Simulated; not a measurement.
# F6ZrPb, a composed functional: a self-consistent calculation at fixed positions

Program: an electronic-structure code (development build), plane waves with its own PAW datasets. The cell is a known structure type with other elements put in, then strained and with its atoms displaced. It was generated, and needn't be a real material.

## Input

Lengths are in Å, energies in eV and positions fractional. Keys for the starting density, mixing and convergence are left out.

```yaml
crystal:
  lattice:
    - [0.064245, 4.105097, 4.194021]
    - [4.157437, 0.021751, 4.236514]
    - [4.194482, 4.184635, -0.015294]
  atoms:
    - { symbol: F, position: [0.749258, 0.268702, 0.232932] }
    - { symbol: F, position: [0.256424, 0.746395, 0.241005] }
    - { symbol: F, position: [0.25492, 0.747849, 0.750608] }
    - { symbol: F, position: [0.75461, 0.249243, 0.755995] }
    - { symbol: F, position: [0.242356, 0.258302, 0.746897] }
    - { symbol: F, position: [0.752412, 0.746812, 0.259058] }
    - { symbol: Zr, position: [0.500485, 0.506165, 0.495491] }
    - { symbol: Pb, position: [0.99605, 0.991327, 0.007131] }
kpoints:
  mp_grid: { grid: [2, 2, 2], shift: [0, 0, 0] }
magnetization:
  spin_polarized: false
scf:
  occupations: { method: cold, width: 0.0499 }
hamiltonian:
  pseudopotentials: { kind: paw }
  xc:
    exchange: pbe
    correlation: pbe
    exx: { coeff: 0.393, omega: 0.171 }
basis:
  ecutwfc: 420
```

## Result

The hybrid ran on the mesh above. Its free energy and density were then corrected to a 4×4×4 mesh, by adding the change that a PBE run showed between the two meshes.

- Free energy: -20953.1289 eV per cell, -2619.1411 eV per atom (its zero depends on the PAW datasets)
- Valence electrons: 68
- k-points at the start of the run: 8
- Spin: not polarised

Electrons near each atom are the smooth valence density's integral over a sphere (radii in Å: F 0.96, Zr 1.40, Pb 1.40). The spheres may overlap, only waves up to 11 Å⁻¹ are summed, and the values aren't ionic charges.

| Atom | Electrons |
|---|---|
| F 1 | 6.83 |
| F 2 | 6.85 |
| F 3 | 6.84 |
| F 4 | 6.84 |
| F 5 | 6.80 |
| F 6 | 6.84 |
| Zr 7 | 9.93 |
| Pb 8 | 12.54 |

Long-wave Fourier components of the smooth valence density, as its integral over the cell times exp(-iG·r), in electrons:

| h k l | d, Å | Re | Im |
|---|---|---|---|
| 0 0 1 | 4.862 | 3.05 | -0.62 |
| 1 1 1 | 4.838 | 3.41 | 0.43 |
| 0 1 0 | 4.803 | 0.74 | 0.90 |
| 1 0 0 | 4.739 | 2.29 | 0.28 |
| 1 1 0 | 4.223 | 29.9 | -0.64 |
| 0 1 1 | 4.143 | 29.7 | -0.13 |
| 1 0 1 | 4.133 | 29.6 | 0.76 |
| 0 1 -1 | 2.974 | 1.93 | -0.84 |
| 1 2 1 | 2.967 | 2.06 | 1.49 |
| 1 1 2 | 2.962 | 2.06 | -0.81 |
| 1 0 -1 | 2.947 | 2.00 | 0.19 |
| 2 1 1 | 2.933 | 1.99 | 0.58 |
| 1 -1 0 | 2.891 | 1.93 | 0.43 |
| 1 1 -1 | 2.548 | 3.44 | 1.02 |

This state isn't known to be the ground state.
